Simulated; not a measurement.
# I2Zn2O8H2, a composed functional: a self-consistent calculation at fixed positions

Program: an electronic-structure code (development build), plane waves with its own PAW datasets. The cell is a slab in vacuum. It was generated, and needn't be a real material.

## Input

Lengths are in Å, energies in eV and positions fractional. Keys for the starting density, mixing and convergence are left out.

```yaml
crystal:
  lattice:
    - [6.206045, 0.0, 0.0]
    - [0.156449, -5.99243, 0.0]
    - [0.0, 0.0, 12.949486]
  atoms:
    - { symbol: I, position: [0.655627, 0.621793, 0.260425] }
    - { symbol: I, position: [0.155308, 0.654256, 0.060716] }
    - { symbol: Zn, position: [0.904476, 0.153775, 0.162313] }
    - { symbol: Zn, position: [0.399107, 0.152913, 0.16553] }
    - { symbol: O, position: [0.659703, 0.324115, 0.238947] }
    - { symbol: O, position: [0.148148, 0.129171, 0.275905] }
    - { symbol: O, position: [0.427165, 0.333013, 0.0281] }
    - { symbol: O, position: [0.94181, 0.803586, 0.124209] }
    - { symbol: O, position: [0.437552, 0.494254, 0.199361] }
    - { symbol: O, position: [0.936467, 0.937173, 0.300802] }
    - { symbol: O, position: [0.139897, 0.244438, 0.079376] }
    - { symbol: O, position: [0.642277, 0.936328, 0.135224] }
    - { symbol: H, position: [0.143955, 0.345859, 0.024381] }
    - { symbol: H, position: [0.639053, 0.786409, 0.128153] }
kpoints:
  mp_grid: { grid: [3, 3, 1], shift: [0.0, 0.0, 0.0] }
magnetization:
  spin_polarized: false
scf:
  occupations: { method: fermi_dirac }
  lower_state_search: "off"
hamiltonian:
  pseudopotentials: { kind: paw }
  xc: { exchange: { pbe: 0.48, slater: 0.52 }, correlation: lda }
basis:
  ecutwfc: 420
```

## Result

- Free energy: -26039.9046 eV per cell, -1859.9932 eV per atom (its zero depends on the PAW datasets)
- Energy extrapolated to zero smearing: -26039.7690 eV per cell
- Valence electrons: 108
- k-points at the start of the run: 5
- Spin: not polarised

Electrons near each atom are the smooth valence density's integral over a sphere (radii in Å: I 1.40, Zn 1.40, O 0.95, H 0.66). The spheres may overlap, only waves up to 11 Å⁻¹ are summed, and the values aren't ionic charges.

| Atom | Electrons |
|---|---|
| I 1 | 15.90 |
| I 2 | 15.43 |
| Zn 3 | 11.60 |
| Zn 4 | 11.56 |
| O 5 | 5.78 |
| O 6 | 5.38 |
| O 7 | 5.39 |
| O 8 | 5.73 |
| O 9 | 5.77 |
| O 10 | 5.30 |
| O 11 | 5.87 |
| O 12 | 5.89 |
| H 13 | 1.19 |
| H 14 | 1.28 |

Long-wave Fourier components of the smooth valence density, as its integral over the cell times exp(-iG·r), in electrons:

| h k l | d, Å | Re | Im |
|---|---|---|---|
| 0 0 1 | 12.950 | 46.2 | -78.6 |
| 0 0 2 | 6.475 | -25.4 | -45.3 |
| 1 0 0 | 6.204 | 0.80 | -0.61 |
| 0 1 0 | 5.992 | -1.11 | -5.76 |
| 1 0 1 | 5.595 | 13.4 | -11.2 |
| 1 0 -1 | 5.595 | -6.04 | -16.8 |
| 0 1 1 | 5.438 | -8.41 | -6.72 |
| 0 1 -1 | 5.438 | 2.62 | -0.76 |
| 1 0 2 | 4.479 | 3.36 | -25.5 |
| 1 0 -2 | 4.479 | 17.7 | -22.2 |
| 0 1 2 | 4.398 | -12.6 | 0.84 |
| 0 1 -2 | 4.398 | 1.74 | 9.64 |
| 1 1 0 | 4.367 | 5.36 | 9.53 |
| 0 0 3 | 4.316 | -13.3 | 0.02 |

This state isn't known to be the ground state.
